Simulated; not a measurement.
# NLa, a composed functional: a self-consistent calculation at fixed positions

Program: an electronic-structure code (development build), plane waves with its own PAW datasets. The cell matches entry 1537959 of the Crystallography Open Database, at 1.027 times its volume per atom.

## Input

Lengths are in Å, energies in eV and positions fractional. Keys for the starting density, mixing and convergence are left out.

```yaml
crystal:
  lattice:
    - [0.0, 2.668456, 2.668456]
    - [2.668456, 0.0, 2.668456]
    - [2.668456, 2.668456, 0.0]
  atoms:
    - { symbol: "N", position: [0.5, 0.5, 0.5] }
    - { symbol: La, position: [0.0, 0.0, 0.0] }
kpoints:
  mp_grid: { grid: [4, 4, 4], shift: [0, 0, 0] }
magnetization:
  spin_polarized: false
scf:
  occupations: { method: fermi_dirac }
hamiltonian:
  pseudopotentials: { kind: paw }
  xc: { preset: r2scan0, exx: 0.079 }
basis:
  ecutwfc: 500
```

## Result

The hybrid ran on the mesh above. Its free energy and density were then corrected to a 6×6×6 mesh, by adding the change that an r2SCAN run showed between the two meshes.

- Free energy: -6652.3702 eV per cell, -3326.1851 eV per atom (its zero depends on the PAW datasets)
- Valence electrons: 16
- k-points at the start of the run: 8
- Spin: not polarised

Electrons near each atom are the smooth valence density's integral over a sphere (radii in Å: N 1.02, La 1.40). The spheres may overlap, only waves up to 11 Å⁻¹ are summed, and the values aren't ionic charges.

| Atom | Electrons |
|---|---|
| N 1 | 4.76 |
| La 2 | 8.19 |

Long-wave Fourier components of the smooth valence density, as its integral over the cell times exp(-iG·r), in electrons:

| h k l | d, Å | Re | Im |
|---|---|---|---|
| 0 0 1 | 3.081 | 0.56 | 0.00 |
| 0 1 0 | 3.081 | 0.56 | 0.00 |
| 1 0 0 | 3.081 | 0.56 | 0.00 |
| 1 1 1 | 3.081 | 0.56 | 0.00 |
| 0 1 1 | 2.668 | 6.44 | 0.00 |
| 1 0 1 | 2.668 | 6.44 | 0.00 |
| 1 1 0 | 2.668 | 6.44 | 0.00 |
| 1 2 1 | 1.887 | 2.83 | 0.00 |
| 2 1 1 | 1.887 | 2.83 | 0.00 |
| 0 1 -1 | 1.887 | 2.83 | 0.00 |
| 1 0 -1 | 1.887 | 2.83 | 0.00 |
| 1 1 2 | 1.887 | 2.83 | 0.00 |
| 1 -1 0 | 1.887 | 2.83 | 0.00 |
| 0 1 2 | 1.609 | -0.78 | 0.00 |

This state isn't known to be the ground state.
